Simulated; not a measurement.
# Fe2B2O6, PBE: a self-consistent calculation at fixed positions

Program: an electronic-structure code (development build), plane waves with its own PAW datasets. The cell is strained, with displaced atoms. It was generated, and needn't be a real material.

## Input

Lengths are in Å, energies in eV and positions fractional. Keys for the starting density, mixing and convergence are left out.

```yaml
crystal:
  lattice:
    - [4.570301, 0.136187, -0.075758]
    - [-2.167209, 4.029407, 0.142903]
    - [-0.157715, -2.605062, 4.55539]
  atoms:
    - { symbol: Fe, position: [0.02775, 0.031443, 0.034361] }
    - { symbol: Fe, position: [0.495881, 0.969396, 0.479065] }
    - { symbol: B, position: [0.254379, 0.465744, 0.755727] }
    - { symbol: B, position: [0.759047, 0.505589, 0.254196] }
    - { symbol: O, position: [0.555004, 0.497325, 0.74694] }
    - { symbol: O, position: [0.265898, 0.789308, 0.755939] }
    - { symbol: O, position: [0.958062, 0.186229, 0.755208] }
    - { symbol: O, position: [0.468274, 0.559872, 0.284925] }
    - { symbol: O, position: [0.775297, 0.157134, 0.235675] }
    - { symbol: O, position: [0.067453, 0.827239, 0.258197] }
kpoints:
  mp_grid: { grid: [5, 5, 4], shift: [0.5, 0.0, 0.0] }
magnetization:
  spin_polarized: true
scf:
  occupations: { method: cold, width: 0.2399 }
hamiltonian:
  pseudopotentials: { kind: paw }
  xc: pbe
basis:
  ecutwfc: 420
```

## Result

- Free energy: -12677.1140 eV per cell, -1267.7114 eV per atom (its zero depends on the PAW datasets)
- Energy extrapolated to zero smearing: -12677.1142 eV per cell
- Valence electrons: 74
- k-points at the start of the run: 51
- Spin: collinear
- Total spin moment of the cell: about 0.3 μB

Electrons near each atom are the smooth valence density's integral over a sphere (radii in Å: Fe 1.40, B 1.15, O 0.95). The spheres may overlap, only waves up to 11 Å⁻¹ are summed, and the values aren't ionic charges. The spin moments are the program's own, from other spheres that don't overlap.

| Atom | Electrons | Spin moment, μB |
|---|---|---|
| Fe 1 | 16.58 | -2.86 |
| Fe 2 | 16.61 | 3.00 |
| B 3 | 5.24 | 0.00 |
| B 4 | 3.78 | 0.01 |
| O 5 | 5.90 | 0.00 |
| O 6 | 5.79 | 0.04 |
| O 7 | 5.89 | 0.00 |
| O 8 | 5.93 | 0.05 |
| O 9 | 5.81 | -0.04 |
| O 10 | 5.87 | 0.01 |

Long-wave Fourier components of the smooth valence density, as its integral over the cell times exp(-iG·r), in electrons:

| h k l | d, Å | Re | Im |
|---|---|---|---|
| 0 0 1 | 4.619 | -0.85 | -4.24 |
| 1 0 0 | 3.917 | -0.09 | -2.69 |
| 0 1 -1 | 3.864 | -0.93 | 0.91 |
| 1 -1 0 | 3.798 | 1.76 | 5.96 |
| 0 1 0 | 3.607 | 19.8 | 1.91 |
| 1 0 -1 | 3.529 | 18.7 | 0.78 |
| 1 -1 1 | 3.310 | 18.0 | -2.39 |
| 1 -1 -1 | 2.662 | 21.9 | -0.43 |
| 1 0 1 | 2.637 | 25.8 | -2.75 |
| 0 1 -2 | 2.574 | 24.3 | 1.69 |
| 1 1 -1 | 2.404 | 11.6 | 0.01 |
| 0 1 1 | 2.354 | 2.30 | -9.50 |
| 0 0 2 | 2.309 | -4.92 | 0.22 |
| 1 0 -2 | 2.299 | -1.73 | 5.71 |

This state isn't known to be the ground state.
